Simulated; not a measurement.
# Sr2Ti2O6, PBE: a self-consistent calculation at fixed positions

Program: an electronic-structure code (development build), plane waves with its own PAW datasets. The cell is a known structure type with other elements put in, at an estimated volume. It was generated, and needn't be a real material.

## Input

Lengths are in Å, energies in eV and positions fractional. Keys for the starting density, mixing and convergence are left out.

```yaml
crystal:
  lattice:
    - [7.945562, 0.0, 0.0]
    - [0.0, 3.972781, 0.0]
    - [0.0, 0.0, 3.972781]
  atoms:
    - { symbol: Sr, position: [0.25, 0.5, 0.5] }
    - { symbol: Sr, position: [0.75, 0.5, 0.5] }
    - { symbol: Ti, position: [0.0, 0.0, 0.0] }
    - { symbol: Ti, position: [0.5, 0.0, 0.0] }
    - { symbol: O, position: [0.25, 0.0, 0.0] }
    - { symbol: O, position: [0.75, 0.0, 0.0] }
    - { symbol: O, position: [0.0, 0.5, 0.0] }
    - { symbol: O, position: [0.5, 0.5, 0.0] }
    - { symbol: O, position: [0.0, 0.0, 0.5] }
    - { symbol: O, position: [0.5, 0.0, 0.5] }
kpoints:
  mp_grid: { grid: [3, 5, 5], shift: [0.5, 0.5, 0.5] }
magnetization:
  spin_polarized: false
scf:
  occupations: { method: fermi_dirac }
hamiltonian:
  pseudopotentials: { kind: paw }
  xc: pbe
basis:
  ecutwfc: 420
```

## Result

- Free energy: -15508.9301 eV per cell, -1550.8930 eV per atom (its zero depends on the PAW datasets)
- Energy extrapolated to zero smearing: -15508.9301 eV per cell
- Valence electrons: 80
- k-points at the start of the run: 12
- Spin: not polarised

Electrons near each atom are the smooth valence density's integral over a sphere (radii in Å: Sr 1.40, Ti 1.40, O 0.95). The spheres may overlap, only waves up to 11 Å⁻¹ are summed, and the values aren't ionic charges.

| Atom | Electrons |
|---|---|
| Sr 1 | 8.02 |
| Sr 2 | 8.02 |
| Ti 3 | 11.78 |
| Ti 4 | 11.78 |
| O 5 | 5.70 |
| O 6 | 5.70 |
| O 7 | 5.70 |
| O 8 | 5.70 |
| O 9 | 5.70 |
| O 10 | 5.70 |

Long-wave Fourier components of the smooth valence density, as its integral over the cell times exp(-iG·r), in electrons:

| h k l | d, Å | Re | Im |
|---|---|---|---|
| 0 0 1 | 3.973 | 15.3 | 0.00 |
| 0 1 0 | 3.973 | 15.3 | 0.00 |
| 2 0 0 | 3.973 | 15.3 | 0.00 |
| 0 1 1 | 2.809 | 13.4 | 0.00 |
| 0 1 -1 | 2.809 | 13.4 | 0.00 |
| 2 0 1 | 2.809 | 13.4 | 0.00 |
| 2 0 -1 | 2.809 | 13.4 | 0.00 |
| 2 1 0 | 2.809 | 13.4 | 0.00 |
| 2 -1 0 | 2.809 | 13.4 | 0.00 |
| 2 1 1 | 2.294 | -16.6 | 0.00 |
| 2 1 -1 | 2.294 | -16.6 | 0.00 |
| 2 -1 1 | 2.294 | -16.6 | 0.00 |
| 2 -1 -1 | 2.294 | -16.6 | 0.00 |
| 0 0 2 | 1.986 | 32.0 | 0.00 |

This state isn't known to be the ground state.
